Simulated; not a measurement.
# Ir3Nb, PBEsol: a self-consistent calculation at fixed positions

Program: an electronic-structure code (development build), plane waves with its own PAW datasets. The cell is a known structure type with other elements put in, at an estimated volume. It was generated, and needn't be a real material.

## Input

Lengths are in Å, energies in eV and positions fractional. Keys for the starting density, mixing and convergence are left out.

```yaml
crystal:
  lattice:
    - [3.956011, 0.0, 0.0]
    - [0.0, 3.956011, 0.0]
    - [0.0, 0.0, 3.956011]
  atoms:
    - { symbol: Ir, position: [0.0, 0.5, 0.5] }
    - { symbol: Ir, position: [0.5, 0.0, 0.5] }
    - { symbol: Ir, position: [0.5, 0.5, 0.0] }
    - { symbol: Nb, position: [0.0, 0.0, 0.0] }
kpoints:
  mp_grid: { grid: [5, 5, 5], shift: [0.0, 0.0, 0.0] }
magnetization:
  spin_polarized: false
scf:
  occupations: { method: fermi_dirac }
  lower_state_search: "off"
hamiltonian:
  pseudopotentials: { kind: paw }
  xc: pbesol
basis:
  ecutwfc: 420
```

## Result

- Free energy: -39894.8575 eV per cell, -9973.7144 eV per atom (its zero depends on the PAW datasets)
- Energy extrapolated to zero smearing: -39894.8194 eV per cell
- Valence electrons: 64
- k-points at the start of the run: 10
- Spin: not polarised

Electrons near each atom are the smooth valence density's integral over a sphere (radii in Å: Ir 1.40, Nb 1.40). The spheres may overlap, only waves up to 11 Å⁻¹ are summed, and the values aren't ionic charges.

| Atom | Electrons |
|---|---|
| Ir 1 | 16.09 |
| Ir 2 | 16.09 |
| Ir 3 | 16.09 |
| Nb 4 | 11.44 |

Long-wave Fourier components of the smooth valence density, as its integral over the cell times exp(-iG·r), in electrons:

| h k l | d, Å | Re | Im |
|---|---|---|---|
| 0 0 1 | 3.956 | -3.65 | 0.00 |
| 0 1 0 | 3.956 | -3.65 | 0.00 |
| 1 0 0 | 3.956 | -3.65 | 0.00 |
| 0 1 1 | 2.797 | -3.04 | 0.00 |
| 0 1 -1 | 2.797 | -3.04 | 0.00 |
| 1 0 1 | 2.797 | -3.04 | 0.00 |
| 1 0 -1 | 2.797 | -3.04 | 0.00 |
| 1 1 0 | 2.797 | -3.04 | 0.00 |
| 1 -1 0 | 2.797 | -3.04 | 0.00 |
| 1 1 1 | 2.284 | 25.7 | 0.00 |
| 1 1 -1 | 2.284 | 25.7 | 0.00 |
| 1 -1 1 | 2.284 | 25.7 | 0.00 |
| 1 -1 -1 | 2.284 | 25.7 | 0.00 |
| 0 0 2 | 1.978 | 20.2 | 0.00 |

This state isn't known to be the ground state.
